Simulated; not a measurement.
# La2B4C4, PBEsol: a self-consistent calculation at fixed positions

Program: an electronic-structure code (development build), plane waves with its own PAW datasets. The cell is strained, with displaced atoms. It was generated, and needn't be a real material.

## Input

Lengths are in Å, energies in eV and positions fractional. Keys for the starting density, mixing and convergence are left out.

```yaml
crystal:
  lattice:
    - [5.410263, -0.06898, -0.196918]
    - [-0.06898, 5.161471, 0.018037]
    - [-0.144306, 0.013218, 4.041526]
  atoms:
    - { symbol: La, position: [0.993888, 0.987649, 0.00361] }
    - { symbol: La, position: [0.494212, 0.506107, 0.995165] }
    - { symbol: B, position: [0.367492, 0.857925, 0.495789] }
    - { symbol: B, position: [0.141964, 0.376649, 0.508431] }
    - { symbol: B, position: [0.629612, 0.153404, 0.503334] }
    - { symbol: B, position: [0.854671, 0.633905, 0.491353] }
    - { symbol: C, position: [0.162969, 0.669139, 0.489153] }
    - { symbol: C, position: [0.337037, 0.163669, 0.500658] }
    - { symbol: C, position: [0.848394, 0.332808, 0.497314] }
    - { symbol: C, position: [0.658266, 0.844786, 0.514521] }
kpoints:
  mp_grid: { grid: [4, 4, 5], shift: [0.0, 0.0, 0.0] }
magnetization:
  spin_polarized: false
scf:
  occupations: { method: gaussian, width: 0.0876 }
  lower_state_search: "off"
hamiltonian:
  pseudopotentials: { kind: paw }
  xc: pbesol
basis:
  ecutwfc: 420
```

## Result

- Free energy: -13923.7678 eV per cell, -1392.3768 eV per atom (its zero depends on the PAW datasets)
- Energy extrapolated to zero smearing: -13923.7614 eV per cell
- Valence electrons: 50
- k-points at the start of the run: 42
- Spin: not polarised

Electrons near each atom are the smooth valence density's integral over a sphere (radii in Å: La 1.40, B 1.15, C 1.06). The spheres may overlap, only waves up to 11 Å⁻¹ are summed, and the values aren't ionic charges.

| Atom | Electrons |
|---|---|
| La 1 | 8.31 |
| La 2 | 8.34 |
| B 3 | 4.02 |
| B 4 | 3.93 |
| B 5 | 3.91 |
| B 6 | 3.76 |
| C 7 | 4.42 |
| C 8 | 4.29 |
| C 9 | 4.37 |
| C 10 | 4.31 |

Long-wave Fourier components of the smooth valence density, as its integral over the cell times exp(-iG·r), in electrons:

| h k l | d, Å | Re | Im |
|---|---|---|---|
| 1 0 0 | 5.398 | -0.17 | -0.17 |
| 0 1 0 | 5.160 | -0.13 | 0.81 |
| 0 0 1 | 4.034 | -7.93 | 0.06 |
| 1 -1 0 | 3.779 | 4.79 | 0.34 |
| 1 1 0 | 3.683 | 4.85 | 0.64 |
| 1 0 -1 | 3.349 | 0.33 | 0.71 |
| 0 1 1 | 3.186 | 0.13 | 0.58 |
| 0 1 -1 | 3.170 | -0.09 | 0.56 |
| 1 0 1 | 3.125 | -0.13 | -0.32 |
| 1 -1 -1 | 2.836 | 12.4 | -0.30 |
| 1 1 -1 | 2.783 | 11.3 | 0.66 |
| 2 0 0 | 2.699 | 2.04 | 0.55 |
| 1 -1 1 | 2.686 | 10.6 | 0.28 |
| 1 1 1 | 2.661 | 10.4 | 0.10 |

This state isn't known to be the ground state.
